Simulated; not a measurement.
# Ni4Ge4Ho4, a composed functional: a self-consistent calculation at fixed positions

Program: an electronic-structure code (development build), plane waves with its own PAW datasets. The cell is a known structure type with other elements put in, then strained and with its atoms displaced. It was generated, and needn't be a real material.

## Input

Lengths are in Å, energies in eV and positions fractional. Keys for the starting density, mixing and convergence are left out.

```yaml
crystal:
  lattice:
    - [6.75543, 0.129001, -0.036954]
    - [0.075328, 3.990174, -0.16581]
    - [-0.042746, -0.328459, 8.062236]
  atoms:
    - { symbol: Ni, position: [0.173801, 0.224997, 0.075501] }
    - { symbol: Ni, position: [0.390194, 0.765256, 0.5997] }
    - { symbol: Ni, position: [0.623983, 0.321505, 0.436735] }
    - { symbol: Ni, position: [0.840328, 0.759713, 0.935673] }
    - { symbol: Ge, position: [0.268103, 0.22411, 0.366846] }
    - { symbol: Ge, position: [0.233758, 0.798737, 0.880604] }
    - { symbol: Ge, position: [0.754617, 0.279888, 0.103122] }
    - { symbol: Ge, position: [0.713055, 0.767665, 0.62513] }
    - { symbol: Ho, position: [0.061548, 0.202828, 0.648303] }
    - { symbol: Ho, position: [0.467406, 0.738122, 0.172667] }
    - { symbol: Ho, position: [0.519277, 0.246165, 0.823148] }
    - { symbol: Ho, position: [0.961891, 0.642173, 0.322137] }
kpoints:
  mp_grid: { grid: [3, 5, 3], shift: [0.0, 0.5, 0.5] }
magnetization:
  spin_polarized: false
scf:
  occupations: { method: fermi_dirac }
  lower_state_search: "off"
hamiltonian:
  pseudopotentials: { kind: paw }
  xc:
    exchange: { pbe: { weight: 1.0, kappa: 0.608, mu: 0.1246 } }
    correlation: pbe
basis:
  ecutwfc: 420
```

## Result

- Free energy: -84957.0024 eV per cell, -7079.7502 eV per atom (its zero depends on the PAW datasets)
- Energy extrapolated to zero smearing: -84955.6766 eV per cell
- Valence electrons: 212
- k-points at the start of the run: 23
- Spin: not polarised

Electrons near each atom are the smooth valence density's integral over a sphere (radii in Å: Ni 1.38, Ge 1.40, Ho 1.40). The spheres may overlap, only waves up to 11 Å⁻¹ are summed, and the values aren't ionic charges.

| Atom | Electrons |
|---|---|
| Ni 1 | 17.65 |
| Ni 2 | 17.78 |
| Ni 3 | 17.57 |
| Ni 4 | 17.48 |
| Ge 5 | 13.21 |
| Ge 6 | 13.20 |
| Ge 7 | 13.19 |
| Ge 8 | 13.28 |
| Ho 9 | 19.06 |
| Ho 10 | 19.13 |
| Ho 11 | 19.18 |
| Ho 12 | 19.12 |

Long-wave Fourier components of the smooth valence density, as its integral over the cell times exp(-iG·r), in electrons:

| h k l | d, Å | Re | Im |
|---|---|---|---|
| 0 0 1 | 8.041 | 0.95 | 1.26 |
| 1 0 0 | 6.752 | -12.4 | -4.05 |
| 1 0 -1 | 5.192 | 5.63 | 5.55 |
| 1 0 1 | 5.149 | 7.18 | -6.31 |
| 0 0 2 | 4.021 | 4.31 | -7.85 |
| 0 1 0 | 3.978 | -3.67 | -1.58 |
| 0 1 -1 | 3.688 | 13.1 | -15.9 |
| 1 1 0 | 3.485 | -9.67 | -18.8 |
| 1 0 -2 | 3.467 | 9.54 | 4.45 |
| 0 1 1 | 3.455 | 1.78 | 22.1 |
| 1 0 2 | 3.442 | -3.31 | 12.4 |
| 2 0 0 | 3.376 | -0.08 | -3.96 |
| 1 -1 0 | 3.373 | 10.4 | -12.8 |
| 1 1 -1 | 3.290 | 1.54 | -0.48 |

This state isn't known to be the ground state.
